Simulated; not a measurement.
# SeS2, PBE: a self-consistent calculation at fixed positions

Program: an electronic-structure code (development build), plane waves with its own PAW datasets. The system is an isolated atom, molecule or cluster in a periodic box.

## Input

Lengths are in Å, energies in eV and positions fractional. Keys for the starting density, mixing and convergence are left out.

```yaml
crystal:
  lattice:
    - [15.591539, 0.0, 0.0]
    - [0.0, 15.591539, 0.0]
    - [0.0, 0.0, 15.591539]
  atoms:
    - { symbol: Se, position: [0.5, 0.5, 0.5] }
    - { symbol: S, position: [0.5, 0.5, 0.619644502] }
    - { symbol: S, position: [0.5, 0.5, 0.380355498] }
  symmetry: { detect: false, time_reversal: true }
kpoints:
  mp_grid: { grid: [1, 1, 1], shift: [0.0, 0.0, 0.0] }
magnetization:
  spin_polarized: false
scf:
  occupations: { method: fermi_dirac }
  lower_state_search: "off"
hamiltonian:
  pseudopotentials: { kind: paw }
  xc: pbe
basis:
  ecutwfc: 420
```

## Result

- Free energy: -7267.5788 eV per cell, -2422.5263 eV per atom (its zero depends on the PAW datasets)
- Energy extrapolated to zero smearing: -7267.3880 eV per cell
- Valence electrons: 28
- k-points at the start of the run: 1
- Spin: not polarised

Electrons near each atom are the smooth valence density's integral over a sphere (radii in Å: Se 1.40, S 1.32). The spheres may overlap, only waves up to 11 Å⁻¹ are summed, and the values aren't ionic charges.

| Atom | Electrons |
|---|---|
| Se 1 | 16.03 |
| S 2 | 5.62 |
| S 3 | 5.62 |

Long-wave Fourier components of the smooth valence density, as its integral over the cell times exp(-iG·r), in electrons:

| h k l | d, Å | Re | Im |
|---|---|---|---|
| 0 0 1 | 15.591 | -24.2 | 0.00 |
| 0 1 0 | 15.591 | -27.3 | 0.00 |
| 1 0 0 | 15.591 | -27.3 | 0.00 |
| 0 1 1 | 11.025 | 23.6 | 0.00 |
| 0 1 -1 | 11.025 | 23.6 | 0.00 |
| 1 0 1 | 11.025 | 23.6 | 0.00 |
| 1 0 -1 | 11.025 | 23.6 | 0.00 |
| 1 1 0 | 11.025 | 26.7 | 0.00 |
| 1 -1 0 | 11.025 | 26.7 | 0.00 |
| 1 1 1 | 9.002 | -23.1 | 0.00 |
| 1 1 -1 | 9.002 | -23.1 | 0.00 |
| 1 -1 1 | 9.002 | -23.1 | 0.00 |
| 1 -1 -1 | 9.002 | -23.1 | 0.00 |
| 0 0 2 | 7.796 | 15.5 | 0.00 |

This state isn't known to be the ground state.
